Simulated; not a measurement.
# Rh4Rb4As4, r2SCAN: a self-consistent calculation at fixed positions

Program: an electronic-structure code (development build), plane waves with its own PAW datasets. The cell is a known structure type with other elements put in, then strained and with its atoms displaced. It was generated, and needn't be a real material.

## Input

Lengths are in Å, energies in eV and positions fractional. Keys for the starting density, mixing and convergence are left out.

```yaml
crystal:
  lattice:
    - [7.357463, 0.20069, 0.231635]
    - [0.120908, 4.369636, -0.0006]
    - [0.27018, -0.001161, 8.939833]
  atoms:
    - { symbol: Rh, position: [0.866571, 0.235557, 0.060168] }
    - { symbol: Rh, position: [0.651123, 0.745973, 0.564466] }
    - { symbol: Rh, position: [0.3573, 0.279109, 0.435911] }
    - { symbol: Rh, position: [0.147754, 0.762832, 0.941474] }
    - { symbol: Rb, position: [0.981238, 0.268695, 0.683652] }
    - { symbol: Rb, position: [0.539556, 0.729986, 0.193053] }
    - { symbol: Rb, position: [0.464609, 0.252065, 0.814633] }
    - { symbol: Rb, position: [0.023167, 0.769821, 0.300798] }
    - { symbol: As, position: [0.24855, 0.257807, 0.116895] }
    - { symbol: As, position: [0.258788, 0.733272, 0.620402] }
    - { symbol: As, position: [0.728233, 0.250399, 0.38945] }
    - { symbol: As, position: [0.760475, 0.741181, 0.882026] }
kpoints:
  mp_grid: { grid: [3, 4, 2], shift: [0.0, 0.0, 0.0] }
magnetization:
  spin_polarized: false
scf:
  occupations: { method: fermi_dirac }
  lower_state_search: "off"
hamiltonian:
  pseudopotentials: { kind: paw }
  xc: r2scan
basis:
  ecutwfc: 500
```

## Result

- Free energy: -58227.8482 eV per cell, -4852.3207 eV per atom (its zero depends on the PAW datasets)
- Energy extrapolated to zero smearing: -58227.6580 eV per cell
- Valence electrons: 164
- k-points at the start of the run: 14
- Spin: not polarised

Electrons near each atom are the smooth valence density's integral over a sphere (radii in Å: Rh 1.40, Rb 1.40, As 1.40). The spheres may overlap, only waves up to 11 Å⁻¹ are summed, and the values aren't ionic charges.

| Atom | Electrons |
|---|---|
| Rh 1 | 15.90 |
| Rh 2 | 15.93 |
| Rh 3 | 15.95 |
| Rh 4 | 15.90 |
| Rb 5 | 7.58 |
| Rb 6 | 7.58 |
| Rb 7 | 7.58 |
| Rb 8 | 7.58 |
| As 9 | 13.92 |
| As 10 | 13.92 |
| As 11 | 13.95 |
| As 12 | 13.88 |

Long-wave Fourier components of the smooth valence density, as its integral over the cell times exp(-iG·r), in electrons:

| h k l | d, Å | Re | Im |
|---|---|---|---|
| 0 0 1 | 8.927 | 0.39 | 0.19 |
| 1 0 0 | 7.339 | -0.37 | -0.55 |
| 1 0 1 | 5.849 | 26.8 | -1.04 |
| 1 0 -1 | 5.505 | 26.4 | -2.59 |
| 0 0 2 | 4.463 | 26.6 | -0.89 |
| 0 1 0 | 4.365 | -3.87 | 0.11 |
| 0 1 -1 | 3.925 | 34.4 | 1.35 |
| 1 0 2 | 3.922 | -14.6 | -1.72 |
| 0 1 1 | 3.917 | -25.8 | -0.23 |
| 1 1 0 | 3.845 | 2.02 | 3.56 |
| 1 0 -2 | 3.713 | 15.7 | 3.31 |
| 2 0 0 | 3.669 | -36.9 | -0.23 |
| 1 -1 0 | 3.664 | 5.39 | 1.17 |
| 1 1 1 | 3.571 | 3.10 | -4.63 |

This state isn't known to be the ground state.
